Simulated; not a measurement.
# Bi4Fe4O12, PBE +U: a self-consistent calculation at fixed positions

Program: an electronic-structure code (development build), plane waves with its own PAW datasets. The cell matches entry 2102914 of the Crystallography Open Database, at 1.041 times its volume per atom.

## Input

Lengths are in Å, energies in eV and positions fractional. Keys for the starting density, mixing and convergence are left out.

```yaml
crystal:
  lattice:
    - [2.83723143, 1.6380808, 4.70926442]
    - [-2.83723143, 1.6380808, 4.70926442]
    - [0.0, -6.55230295, 9.41852885]
  atoms:
    - { symbol: Bi, position: [0.0, 0.0, 0.0] }
    - { symbol: Bi, position: [0.0, 0.0, 0.5] }
    - { symbol: Bi, position: [0.5, 0.5, 0.25] }
    - { symbol: Bi, position: [0.5, 0.5, 0.75] }
    - { symbol: Fe, position: [0.22155, 0.22155, 0.110775] }
    - { symbol: Fe, position: [0.22155, 0.22155, 0.610775] }
    - { symbol: Fe, position: [0.72155, 0.72155, 0.360775] }
    - { symbol: Fe, position: [0.72155, 0.72155, 0.860775] }
    - { symbol: O, position: [0.40199, 0.52229, 0.467945] }
    - { symbol: O, position: [0.40199, 0.52229, 0.967945] }
    - { symbol: O, position: [0.93589, 0.40199, 0.261145] }
    - { symbol: O, position: [0.93589, 0.40199, 0.761145] }
    - { symbol: O, position: [0.52229, 0.93589, 0.200995] }
    - { symbol: O, position: [0.52229, 0.93589, 0.700995] }
    - { symbol: O, position: [0.43589, 0.02229, 0.450995] }
    - { symbol: O, position: [0.43589, 0.02229, 0.950995] }
    - { symbol: O, position: [0.02229, 0.90199, 0.217945] }
    - { symbol: O, position: [0.02229, 0.90199, 0.717945] }
    - { symbol: O, position: [0.90199, 0.43589, 0.011145] }
    - { symbol: O, position: [0.90199, 0.43589, 0.511145] }
kpoints:
  mp_grid: { grid: [4, 4, 2], shift: [0.5, 0.5, 0.0] }
magnetization:
  spin_polarized: true
scf:
  occupations: { method: fermi_dirac }
hamiltonian:
  pseudopotentials: { kind: paw }
  xc: pbe
  hubbard:
    projectors: all-electron-ortho-atomic
    sites: [{ species: Fe, l: d, u_eff: 5.7 }]
basis:
  ecutwfc: 420
```

## Result

- Free energy: -74302.9168 eV per cell, -3715.1458 eV per atom (its zero depends on the PAW datasets)
- Energy extrapolated to zero smearing: -74302.9168 eV per cell
- Valence electrons: 196
- k-points at the start of the run: 16 (the crystal's symmetry wasn't imposed)
- Spin: collinear
- Total spin moment of the cell: about 0.0 μB

Electrons near each atom are the smooth valence density's integral over a sphere (radii in Å: Bi 1.40, Fe 1.40, O 0.95). The spheres may overlap, only waves up to 11 Å⁻¹ are summed, and the values aren't ionic charges. The spin moments are the program's own, from other spheres that don't overlap.

| Atom | Electrons | Spin moment, μB |
|---|---|---|
| Bi 1 | 12.58 | 0.00 |
| Bi 2 | 12.58 | 0.00 |
| Bi 3 | 12.58 | 0.00 |
| Bi 4 | 12.58 | 0.00 |
| Fe 5 | 15.57 | 3.89 |
| Fe 6 | 15.57 | 3.89 |
| Fe 7 | 15.57 | -3.89 |
| Fe 8 | 15.57 | -3.89 |
| O 9 | 5.66 | 0.04 |
| O 10 | 5.66 | 0.04 |
| O 11 | 5.66 | 0.04 |
| O 12 | 5.66 | 0.04 |
| O 13 | 5.66 | 0.04 |
| O 14 | 5.66 | 0.04 |
| O 15 | 5.66 | -0.04 |
| O 16 | 5.66 | -0.04 |
| O 17 | 5.66 | -0.04 |
| O 18 | 5.66 | -0.04 |
| O 19 | 5.66 | -0.04 |
| O 20 | 5.66 | -0.04 |

Long-wave Fourier components of the smooth valence density, as its integral over the cell times exp(-iG·r), in electrons:

| h k l | d, Å | Re | Im |
|---|---|---|---|
| 1 1 0 | 4.034 | -20.0 | -31.3 |
| 0 1 2 | 4.034 | -20.0 | -31.3 |
| 1 0 2 | 4.034 | -20.0 | -31.3 |
| 1 2 2 | 2.868 | 53.3 | 16.2 |
| 2 1 2 | 2.868 | 53.3 | 16.2 |
| 1 1 4 | 2.868 | 53.3 | 16.2 |
| 0 1 -2 | 2.837 | 53.3 | 0.00 |
| 1 0 -2 | 2.837 | 53.3 | 0.00 |
| 1 -1 0 | 2.837 | 53.3 | 0.00 |
| 1 2 0 | 2.430 | -16.7 | 13.7 |
| 2 1 0 | 2.430 | 16.7 | -13.7 |
| 0 1 4 | 2.430 | -16.7 | 13.7 |
| 1 0 4 | 2.430 | 16.7 | -13.7 |
| 0 2 2 | 2.430 | 16.7 | -13.7 |

This state isn't known to be the ground state.
